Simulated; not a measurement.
# O4Pd4Ni4, a composed functional: a self-consistent calculation at fixed positions

Program: an electronic-structure code (development build), plane waves with its own PAW datasets. The cell is a known structure type with other elements put in, at an estimated volume. It was generated, and needn't be a real material.

## Input

Lengths are in Å, energies in eV and positions fractional. Keys for the starting density, mixing and convergence are left out.

```yaml
crystal:
  lattice:
    - [0.0, 4.312674, 3.255526]
    - [0.0, -4.312674, 3.255526]
    - [4.981382, 0.0, -3.255526]
  atoms:
    - { symbol: O, position: [0.698, 0.314, 0.966] }
    - { symbol: O, position: [0.348, 0.732, 0.034] }
    - { symbol: O, position: [0.482, 0.598, 0.534] }
    - { symbol: O, position: [0.064, 0.948, 0.466] }
    - { symbol: Pd, position: [0.8667, 0.53984, 0.73014] }
    - { symbol: Pd, position: [0.8097, 0.13656, 0.26986] }
    - { symbol: Pd, position: [0.88656, 0.0597, 0.76986] }
    - { symbol: Pd, position: [0.28984, 0.1167, 0.23014] }
    - { symbol: Ni, position: [0.64864, 0.6168, 0.26544] }
    - { symbol: Ni, position: [0.35136, 0.3832, 0.73456] }
    - { symbol: Ni, position: [0.1332, 0.60136, 0.23456] }
    - { symbol: Ni, position: [0.3668, 0.89864, 0.76544] }
kpoints:
  mp_grid: { grid: [4, 4, 4], shift: [0.0, 0.0, 0.5] }
magnetization:
  spin_polarized: false
scf:
  occupations: { method: fermi_dirac, width: 0.0734 }
  lower_state_search: "off"
hamiltonian:
  pseudopotentials: { kind: paw }
  xc: { exchange: r2scan, correlation: pbe }
basis:
  ecutwfc: 500
```

## Result

- Free energy: -53582.6858 eV per cell, -4465.2238 eV per atom (its zero depends on the PAW datasets)
- Energy extrapolated to zero smearing: -53582.5384 eV per cell
- Valence electrons: 168
- k-points at the start of the run: 15
- Spin: not polarised

Electrons near each atom are the smooth valence density's integral over a sphere (radii in Å: O 0.95, Pd 1.40, Ni 1.38). The spheres may overlap, only waves up to 11 Å⁻¹ are summed, and the values aren't ionic charges.

| Atom | Electrons |
|---|---|
| O 1 | 5.63 |
| O 2 | 5.63 |
| O 3 | 5.63 |
| O 4 | 5.63 |
| Pd 5 | 17.32 |
| Pd 6 | 17.32 |
| Pd 7 | 17.32 |
| Pd 8 | 17.32 |
| Ni 9 | 17.63 |
| Ni 10 | 17.63 |
| Ni 11 | 17.63 |
| Ni 12 | 17.63 |

Long-wave Fourier components of the smooth valence density, as its integral over the cell times exp(-iG·r), in electrons:

| h k l | d, Å | Re | Im |
|---|---|---|---|
| 0 1 0 | 4.607 | -5.25 | 0.89 |
| 0 1 -1 | 4.607 | -0.89 | -5.25 |
| 1 0 0 | 4.607 | -0.89 | -5.25 |
| 1 0 -1 | 4.607 | -5.25 | 0.89 |
| 1 -1 1 | 3.260 | -15.7 | 0.00 |
| 1 -1 -1 | 3.260 | -15.7 | 0.00 |
| 0 1 1 | 2.798 | 6.73 | 0.95 |
| 0 1 -2 | 2.798 | 0.95 | -6.73 |
| 1 0 1 | 2.798 | 0.95 | -6.73 |
| 1 0 -2 | 2.798 | 6.73 | 0.95 |
| 1 1 0 | 2.725 | 12.7 | -9.37 |
| 1 1 -2 | 2.725 | 12.7 | -9.37 |
| 0 2 -1 | 2.598 | 46.8 | -13.7 |
| 2 0 -1 | 2.598 | 46.8 | -13.7 |

This state isn't known to be the ground state.
